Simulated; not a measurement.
# Mg2, a composed functional: a self-consistent calculation at fixed positions

Program: an electronic-structure code (development build), plane waves with its own PAW datasets. The cell is a known structure type with other elements put in, at an estimated volume. It was generated, and needn't be a real material.

## Input

Lengths are in Å, energies in eV and positions fractional. Keys for the starting density, mixing and convergence are left out.

```yaml
crystal:
  lattice:
    - [2.965011, 0.0, 0.0]
    - [-1.482506, 2.567776, 0.0]
    - [0.0, 0.0, 4.715477]
  atoms:
    - { symbol: Mg, position: [0.33333, 0.66667, 0.25] }
    - { symbol: Mg, position: [0.66666, 0.33333, 0.75] }
kpoints:
  mp_grid: { grid: [4, 4, 2], shift: [0, 0, 0] }
magnetization:
  spin_polarized: false
scf:
  occupations: { method: fermi_dirac }
hamiltonian:
  pseudopotentials: { kind: paw }
  xc:
    exchange: pbe
    correlation: pbe
    exx: { coeff: 0.29, omega: 0.168 }
basis:
  ecutwfc: 420
```

## Result

The hybrid ran on the mesh above. Its free energy and density were then corrected to a 7×7×4 mesh, by adding the change that a PBE run showed between the two meshes.

- Free energy: -3847.9151 eV per cell, -1923.9576 eV per atom (its zero depends on the PAW datasets)
- Valence electrons: 20
- k-points at the start of the run: 8
- Spin: not polarised

Electrons near each atom are the smooth valence density's integral over a sphere (radii in Å: Mg 1.40). The spheres may overlap, only waves up to 11 Å⁻¹ are summed, and the values aren't ionic charges.

| Atom | Electrons |
|---|---|
| Mg 1 | 9.11 |
| Mg 2 | 9.11 |

Long-wave Fourier components of the smooth valence density, as its integral over the cell times exp(-iG·r), in electrons:

| h k l | d, Å | Re | Im |
|---|---|---|---|
| 0 1 0 | 2.568 | -6.58 | 0.00 |
| 1 0 0 | 2.568 | -6.58 | 0.00 |
| 1 -1 0 | 2.568 | -6.58 | 0.00 |
| 0 0 2 | 2.358 | -12.5 | 0.00 |
| 0 1 1 | 2.255 | 10.6 | 0.00 |
| 0 1 -1 | 2.255 | -10.6 | 0.00 |
| 1 0 1 | 2.255 | -10.6 | 0.00 |
| 1 0 -1 | 2.255 | 10.6 | 0.00 |
| 1 -1 1 | 2.255 | 10.6 | 0.00 |
| 1 -1 -1 | 2.255 | -10.6 | 0.00 |
| 1 0 2 | 1.737 | 5.25 | 0.00 |
| 1 0 -2 | 1.737 | 5.25 | 0.00 |
| 0 1 2 | 1.737 | 5.25 | 0.00 |
| 0 1 -2 | 1.737 | 5.25 | 0.00 |

This state isn't known to be the ground state.
